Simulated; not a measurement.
# Pb2Pd4Y2, r2SCAN: a self-consistent calculation at fixed positions

Program: an electronic-structure code (development build), plane waves with its own PAW datasets. The cell is a slab in vacuum. It was generated, and needn't be a real material.

## Input

Lengths are in Å, energies in eV and positions fractional. Keys for the starting density, mixing and convergence are left out.

```yaml
crystal:
  lattice:
    - [4.790326, 0.0, 0.0]
    - [-2.378926, -4.205533, 0.0]
    - [0.0, 0.0, 16.167316]
  atoms:
    - { symbol: Pb, position: [0.605957, 0.266534, 0.223268] }
    - { symbol: Pb, position: [0.325092, 0.676707, 0.464173] }
    - { symbol: Pd, position: [0.704821, 0.25033, 0.01974] }
    - { symbol: Pd, position: [0.33824, 0.59334, 0.26132] }
    - { symbol: Pd, position: [0.077712, 0.95111, 0.150296] }
    - { symbol: Pd, position: [0.708605, 0.296486, 0.402508] }
    - { symbol: "Y", position: [0.319979, 0.587235, 0.086855] }
    - { symbol: "Y", position: [0.032459, 0.025849, 0.338251] }
kpoints:
  mp_grid: { grid: [4, 4, 1], shift: [0.0, 0.0, 0.0] }
magnetization:
  spin_polarized: false
scf:
  occupations: { method: fermi_dirac }
  lower_state_search: "off"
hamiltonian:
  pseudopotentials: { kind: paw }
  xc: r2scan
basis:
  ecutwfc: 500
```

## Result

- Free energy: -59505.5242 eV per cell, -7438.1905 eV per atom (its zero depends on the PAW datasets)
- Energy extrapolated to zero smearing: -59505.4471 eV per cell
- Valence electrons: 122
- k-points at the start of the run: 10
- Spin: not polarised

Electrons near each atom are the smooth valence density's integral over a sphere (radii in Å: Pb 1.40, Pd 1.40, Y 1.40). The spheres may overlap, only waves up to 11 Å⁻¹ are summed, and the values aren't ionic charges.

| Atom | Electrons |
|---|---|
| Pb 1 | 12.26 |
| Pb 2 | 12.00 |
| Pd 3 | 17.15 |
| Pd 4 | 17.43 |
| Pd 5 | 17.38 |
| Pd 6 | 17.33 |
| Y 7 | 8.83 |
| Y 8 | 8.90 |

Long-wave Fourier components of the smooth valence density, as its integral over the cell times exp(-iG·r), in electrons:

| h k l | d, Å | Re | Im |
|---|---|---|---|
| 0 0 1 | 16.167 | 4.66 | -75.4 |
| 0 0 2 | 8.084 | -0.33 | -0.53 |
| 0 0 3 | 5.389 | 0.58 | -16.5 |
| 0 1 0 | 4.205 | -6.79 | -14.4 |
| 1 0 0 | 4.170 | -10.8 | -1.74 |
| 1 -1 0 | 4.156 | -21.1 | -1.20 |
| 0 1 1 | 4.070 | 2.47 | -4.96 |
| 0 1 -1 | 4.070 | 12.5 | -9.74 |
| 0 0 4 | 4.042 | 9.02 | 8.86 |
| 1 0 1 | 4.037 | -4.37 | 8.16 |
| 1 0 -1 | 4.037 | 12.2 | -0.10 |
| 1 -1 1 | 4.025 | 0.88 | -5.80 |
| 1 -1 -1 | 4.025 | 4.49 | -9.75 |
| 0 1 2 | 3.731 | 6.75 | -16.6 |

This state isn't known to be the ground state.
